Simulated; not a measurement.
# Mg4Fe8O16, a composed functional: a self-consistent calculation at fixed positions

Program: an electronic-structure code (development build), plane waves with its own PAW datasets. The cell is strained, with displaced atoms. It was generated, and needn't be a real material.

## Input

Lengths are in Å, energies in eV and positions fractional. Keys for the starting density, mixing and convergence are left out.

```yaml
crystal:
  lattice:
    - [-4.099803, -0.013895, 4.106436]
    - [4.101295, -0.0019, 4.107927]
    - [0.011995, 8.160835, -0.015796]
  atoms:
    - { symbol: Mg, position: [0.99701, 0.004369, 0.005657] }
    - { symbol: Mg, position: [0.491599, 0.503627, 0.49672] }
    - { symbol: Mg, position: [0.996292, 0.485421, 0.246435] }
    - { symbol: Mg, position: [0.496659, 0.010316, 0.744264] }
    - { symbol: Fe, position: [0.99659, 0.255077, 0.630799] }
    - { symbol: Fe, position: [0.502302, 0.750083, 0.125594] }
    - { symbol: Fe, position: [0.248747, 0.491809, 0.875093] }
    - { symbol: Fe, position: [0.737412, 0.002759, 0.373632] }
    - { symbol: Fe, position: [0.248014, 0.007717, 0.381005] }
    - { symbol: Fe, position: [0.748595, 0.487905, 0.872348] }
    - { symbol: Fe, position: [0.000547, 0.752431, 0.627339] }
    - { symbol: Fe, position: [0.493794, 0.243883, 0.126575] }
    - { symbol: O, position: [0.000419, 0.743823, 0.367805] }
    - { symbol: O, position: [0.502278, 0.246216, 0.882716] }
    - { symbol: O, position: [0.251621, 0.010139, 0.12538] }
    - { symbol: O, position: [0.751117, 0.492108, 0.627461] }
    - { symbol: O, position: [0.250284, 0.500002, 0.120322] }
    - { symbol: O, position: [0.748759, 0.995283, 0.62634] }
    - { symbol: O, position: [0.000686, 0.24759, 0.877913] }
    - { symbol: O, position: [0.495617, 0.751185, 0.373167] }
    - { symbol: O, position: [0.256101, 0.008211, 0.621592] }
    - { symbol: O, position: [0.746717, 0.499284, 0.120681] }
    - { symbol: O, position: [0.999081, 0.756102, 0.87291] }
    - { symbol: O, position: [0.501146, 0.251189, 0.374839] }
    - { symbol: O, position: [0.001301, 0.253889, 0.380182] }
    - { symbol: O, position: [0.48744, 0.749919, 0.872458] }
    - { symbol: O, position: [0.25785, 0.49782, 0.631975] }
    - { symbol: O, position: [0.753961, 0.003412, 0.12884] }
kpoints:
  mp_grid: { grid: [3, 3, 3], shift: [0.5, 0.5, 0.0] }
magnetization:
  spin_polarized: false
scf:
  occupations: { method: fermi_dirac }
  lower_state_search: "off"
hamiltonian:
  pseudopotentials: { kind: paw }
  xc: { exchange: r2scan, correlation: pbesol }
basis:
  ecutwfc: 500
```

## Result

- Free energy: -52751.5277 eV per cell, -1883.9831 eV per atom (its zero depends on the PAW datasets)
- Energy extrapolated to zero smearing: -52750.8576 eV per cell
- Valence electrons: 264
- k-points at the start of the run: 14
- Spin: not polarised

Electrons near each atom are the smooth valence density's integral over a sphere (radii in Å: Mg 1.40, Fe 1.40, O 0.95). The spheres may overlap, only waves up to 11 Å⁻¹ are summed, and the values aren't ionic charges.

| Atom | Electrons |
|---|---|
| Mg 1 | 11.58 |
| Mg 2 | 11.40 |
| Mg 3 | 11.45 |
| Mg 4 | 11.54 |
| Fe 5 | 15.97 |
| Fe 6 | 15.86 |
| Fe 7 | 16.03 |
| Fe 8 | 15.92 |
| Fe 9 | 15.96 |
| Fe 10 | 15.93 |
| Fe 11 | 15.79 |
| Fe 12 | 16.09 |
| O 13 | 5.71 |
| O 14 | 5.78 |
| O 15 | 5.77 |
| O 16 | 5.75 |
| O 17 | 5.75 |
| O 18 | 5.76 |
| O 19 | 5.78 |
| O 20 | 5.77 |
| O 21 | 5.79 |
| O 22 | 5.76 |
| O 23 | 5.72 |
| O 24 | 5.78 |
| O 25 | 5.77 |
| O 26 | 5.71 |
| O 27 | 5.77 |
| O 28 | 5.77 |

Long-wave Fourier components of the smooth valence density, as its integral over the cell times exp(-iG·r), in electrons:

| h k l | d, Å | Re | Im |
|---|---|---|---|
| 0 0 1 | 8.161 | 0.38 | 0.40 |
| 0 1 0 | 5.805 | 0.46 | -5.08 |
| 1 0 0 | 5.803 | -1.44 | -0.94 |
| 1 0 -1 | 4.740 | -20.1 | -22.2 |
| 0 1 -1 | 4.732 | -22.2 | 21.1 |
| 0 1 1 | 4.729 | -21.3 | -23.4 |
| 1 0 1 | 4.718 | -19.3 | 22.8 |
| 1 1 0 | 4.107 | -1.83 | -0.38 |
| 1 -1 0 | 4.101 | -1.26 | 0.78 |
| 0 0 2 | 4.080 | -1.39 | -1.18 |
| 1 1 -1 | 3.674 | 1.29 | -1.42 |
| 1 -1 -1 | 3.668 | -0.06 | 1.17 |
| 1 1 1 | 3.663 | 0.75 | 2.34 |
| 1 -1 1 | 3.660 | 1.95 | -0.35 |

This state isn't known to be the ground state.
